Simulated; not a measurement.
# Re4Pd4Ir4, r2SCAN: a self-consistent calculation at fixed positions

Program: an electronic-structure code (development build), plane waves with its own PAW datasets. The cell is a known structure type with other elements put in, at an estimated volume. It was generated, and needn't be a real material.

## Input

Lengths are in Å, energies in eV and positions fractional. Keys for the starting density, mixing and convergence are left out.

```yaml
crystal:
  lattice:
    - [0.0, 4.666257, 3.522436]
    - [0.0, -4.666257, 3.522436]
    - [5.38979, 0.0, -3.522436]
  atoms:
    - { symbol: Re, position: [0.698, 0.314, 0.966] }
    - { symbol: Re, position: [0.348, 0.732, 0.034] }
    - { symbol: Re, position: [0.482, 0.598, 0.534] }
    - { symbol: Re, position: [0.064, 0.948, 0.466] }
    - { symbol: Pd, position: [0.8667, 0.53984, 0.73014] }
    - { symbol: Pd, position: [0.8097, 0.13656, 0.26986] }
    - { symbol: Pd, position: [0.88656, 0.0597, 0.76986] }
    - { symbol: Pd, position: [0.28984, 0.1167, 0.23014] }
    - { symbol: Ir, position: [0.64864, 0.6168, 0.26544] }
    - { symbol: Ir, position: [0.35136, 0.3832, 0.73456] }
    - { symbol: Ir, position: [0.1332, 0.60136, 0.23456] }
    - { symbol: Ir, position: [0.3668, 0.89864, 0.76544] }
kpoints:
  mp_grid: { grid: [4, 4, 4], shift: [0.5, 0.5, 0.5] }
magnetization:
  spin_polarized: false
scf:
  occupations: { method: fermi_dirac }
  lower_state_search: "off"
hamiltonian:
  pseudopotentials: { kind: paw }
  xc: r2scan
basis:
  ecutwfc: 500
```

## Result

- Free energy: -119244.4640 eV per cell, -9937.0387 eV per atom (its zero depends on the PAW datasets)
- Energy extrapolated to zero smearing: -119244.3335 eV per cell
- Valence electrons: 200
- k-points at the start of the run: 15
- Spin: not polarised

Electrons near each atom are the smooth valence density's integral over a sphere (radii in Å: Re 1.40, Pd 1.40, Ir 1.40). The spheres may overlap, only waves up to 11 Å⁻¹ are summed, and the values aren't ionic charges.

| Atom | Electrons |
|---|---|
| Re 1 | 14.99 |
| Re 2 | 14.99 |
| Re 3 | 14.99 |
| Re 4 | 14.99 |
| Pd 5 | 17.66 |
| Pd 6 | 17.66 |
| Pd 7 | 17.66 |
| Pd 8 | 17.66 |
| Ir 9 | 17.10 |
| Ir 10 | 17.10 |
| Ir 11 | 17.10 |
| Ir 12 | 17.10 |

Long-wave Fourier components of the smooth valence density, as its integral over the cell times exp(-iG·r), in electrons:

| h k l | d, Å | Re | Im |
|---|---|---|---|
| 0 1 0 | 4.985 | -4.22 | 4.48 |
| 0 1 -1 | 4.985 | -4.48 | -4.22 |
| 1 0 0 | 4.985 | -4.48 | -4.22 |
| 1 0 -1 | 4.985 | -4.22 | 4.48 |
| 1 -1 1 | 3.528 | -29.3 | 0.00 |
| 1 -1 -1 | 3.528 | -29.3 | 0.00 |
| 0 1 1 | 3.028 | 0.25 | -10.6 |
| 0 1 -2 | 3.028 | -10.6 | -0.25 |
| 1 0 1 | 3.028 | -10.6 | -0.25 |
| 1 0 -2 | 3.028 | 0.25 | -10.6 |
| 1 1 0 | 2.949 | 29.2 | -14.0 |
| 1 1 -2 | 2.949 | 29.2 | -14.0 |
| 0 2 -1 | 2.811 | 23.8 | -11.9 |
| 2 0 -1 | 2.811 | 23.8 | -11.9 |

This state isn't known to be the ground state.
